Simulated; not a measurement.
# Y6S6, PBE: a self-consistent calculation at fixed positions

Program: an electronic-structure code (development build), plane waves with its own PAW datasets. The cell is a slab in vacuum. It was generated, and needn't be a real material.

## Input

Lengths are in Å, energies in eV and positions fractional. Keys for the starting density, mixing and convergence are left out.

```yaml
crystal:
  lattice:
    - [3.888084, 0.0, 0.0]
    - [-0.031753, -6.449864, 0.0]
    - [0.0, 0.0, 20.615328]
  atoms:
    - { symbol: "Y", position: [0.935519, 0.216967, 0.12828] }
    - { symbol: "Y", position: [0.402875, 0.187137, 0.29516] }
    - { symbol: "Y", position: [0.016034, 0.179368, 0.455231] }
    - { symbol: "Y", position: [0.465804, 0.73446, 0.08129] }
    - { symbol: "Y", position: [0.916678, 0.728067, 0.249329] }
    - { symbol: "Y", position: [0.473152, 0.717533, 0.399172] }
    - { symbol: S, position: [0.996729, 0.990354, 0.026532] }
    - { symbol: S, position: [0.449033, 0.981933, 0.185087] }
    - { symbol: S, position: [0.915679, 0.946584, 0.33777] }
    - { symbol: S, position: [0.920116, 0.532327, 0.032185] }
    - { symbol: S, position: [0.418836, 0.4965, 0.180301] }
    - { symbol: S, position: [0.906323, 0.444733, 0.341078] }
kpoints:
  mp_grid: { grid: [5, 3, 1], shift: [0.5, 0.0, 0.0] }
magnetization:
  spin_polarized: false
scf:
  occupations: { method: fermi_dirac }
  lower_state_search: "off"
hamiltonian:
  pseudopotentials: { kind: paw }
  xc: pbe
basis:
  ecutwfc: 420
```

## Result

- Free energy: -28521.4495 eV per cell, -2376.7875 eV per atom (its zero depends on the PAW datasets)
- Energy extrapolated to zero smearing: -28521.3495 eV per cell
- Valence electrons: 102
- k-points at the start of the run: 8
- Spin: not polarised

Electrons near each atom are the smooth valence density's integral over a sphere (radii in Å: Y 1.40, S 1.32). The spheres may overlap, only waves up to 11 Å⁻¹ are summed, and the values aren't ionic charges.

| Atom | Electrons |
|---|---|
| Y 1 | 8.93 |
| Y 2 | 9.03 |
| Y 3 | 8.74 |
| Y 4 | 9.11 |
| Y 5 | 9.15 |
| Y 6 | 8.86 |
| S 7 | 5.29 |
| S 8 | 5.56 |
| S 9 | 5.74 |
| S 10 | 5.39 |
| S 11 | 5.49 |
| S 12 | 5.50 |

Long-wave Fourier components of the smooth valence density, as its integral over the cell times exp(-iG·r), in electrons:

| h k l | d, Å | Re | Im |
|---|---|---|---|
| 0 0 1 | 20.615 | 5.13 | -66.4 |
| 0 0 2 | 10.308 | -3.95 | -0.48 |
| 0 0 3 | 6.872 | 6.54 | -19.2 |
| 0 1 0 | 6.450 | 5.32 | 3.36 |
| 0 1 1 | 6.156 | -0.07 | 3.13 |
| 0 1 -1 | 6.156 | -5.17 | 8.98 |
| 0 1 2 | 5.468 | 0.67 | 1.42 |
| 0 1 -2 | 5.468 | -0.10 | -1.72 |
| 0 0 4 | 5.154 | -3.46 | -6.05 |
| 0 1 3 | 4.703 | 0.84 | 8.39 |
| 0 1 -3 | 4.703 | -3.05 | 7.48 |
| 0 0 5 | 4.123 | -2.43 | -8.39 |
| 0 1 4 | 4.026 | 5.85 | 0.83 |
| 0 1 -4 | 4.026 | -0.72 | -0.02 |

This state isn't known to be the ground state.
